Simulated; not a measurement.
# Li5Pb4, HSE06: a self-consistent calculation at fixed positions

Program: an electronic-structure code (development build), plane waves with its own PAW datasets. The system is an isolated atom, molecule or cluster in a periodic box.

## Input

Lengths are in Å, energies in eV and positions fractional. Keys for the starting density, mixing and convergence are left out.

```yaml
crystal:
  lattice:
    - [12.182423, 0.0, 0.0]
    - [0.0, 12.451233, 0.0]
    - [0.0, 0.0, 12.929521]
  atoms:
    - { symbol: Li, position: [0.327160315, 0.605626169, 0.391459542] }
    - { symbol: Li, position: [0.685711975, 0.631413974, 0.498956579] }
    - { symbol: Li, position: [0.43433562, 0.448619452, 0.703872273] }
    - { symbol: Pb, position: [0.446494096, 0.692497134, 0.601347508] }
    - { symbol: Li, position: [0.492537004, 0.497925601, 0.497864692] }
    - { symbol: Li, position: [0.550262102, 0.307502866, 0.389211303] }
    - { symbol: Pb, position: [0.565147153, 0.548039886, 0.296127727] }
    - { symbol: Pb, position: [0.314288025, 0.366184426, 0.490324436] }
    - { symbol: Pb, position: [0.674803647, 0.386284945, 0.593943335] }
kpoints:
  mp_grid: { grid: [1, 1, 1], shift: [0, 0, 0] }
magnetization:
  spin_polarized: true
scf:
  occupations: { method: fermi_dirac }
hamiltonian:
  pseudopotentials: { kind: paw }
  xc: hse06
basis:
  ecutwfc: 420
```

## Result

- Free energy: -48657.6486 eV per cell, -5406.4054 eV per atom (its zero depends on the PAW datasets)
- Energy extrapolated to zero smearing: -48657.5948 eV per cell
- Valence electrons: 71
- k-points at the start of the run: 1
- Spin: collinear
- Total spin moment of the cell: about -0.6 μB

Electrons near each atom are the smooth valence density's integral over a sphere (radii in Å: Li 1.40, Pb 1.40). The spheres may overlap, only waves up to 11 Å⁻¹ are summed, and the values aren't ionic charges. The spin moments are the program's own, from other spheres that don't overlap.

| Atom | Electrons | Spin moment, μB |
|---|---|---|
| Li 1 | 2.32 | 0.00 |
| Li 2 | 2.31 | -0.02 |
| Li 3 | 2.30 | -0.01 |
| Pb 4 | 11.91 | -0.30 |
| Li 5 | 2.80 | 0.00 |
| Li 6 | 2.32 | 0.00 |
| Pb 7 | 11.91 | 0.24 |
| Pb 8 | 11.91 | 0.20 |
| Pb 9 | 11.90 | -0.32 |

Long-wave Fourier components of the smooth valence density, as its integral over the cell times exp(-iG·r), in electrons:

| h k l | d, Å | Re | Im |
|---|---|---|---|
| 0 0 1 | 12.930 | -50.4 | 0.95 |
| 0 1 0 | 12.451 | -47.4 | -2.06 |
| 1 0 0 | 12.182 | -47.0 | 0.27 |
| 0 1 1 | 8.969 | 32.6 | 8.78 |
| 0 1 -1 | 8.969 | 31.0 | 1.08 |
| 1 0 1 | 8.867 | 31.2 | 4.81 |
| 1 0 -1 | 8.867 | 30.4 | 2.28 |
| 1 1 0 | 8.708 | 32.5 | -9.09 |
| 1 -1 0 | 8.708 | 29.9 | 2.60 |
| 1 1 1 | 7.223 | -17.5 | 3.82 |
| 1 1 -1 | 7.223 | -20.3 | 0.20 |
| 1 -1 1 | 7.223 | -20.5 | -14.6 |
| 1 -1 -1 | 7.223 | -16.8 | 8.74 |
| 0 0 2 | 6.465 | 14.2 | -11.3 |

This state isn't known to be the ground state.
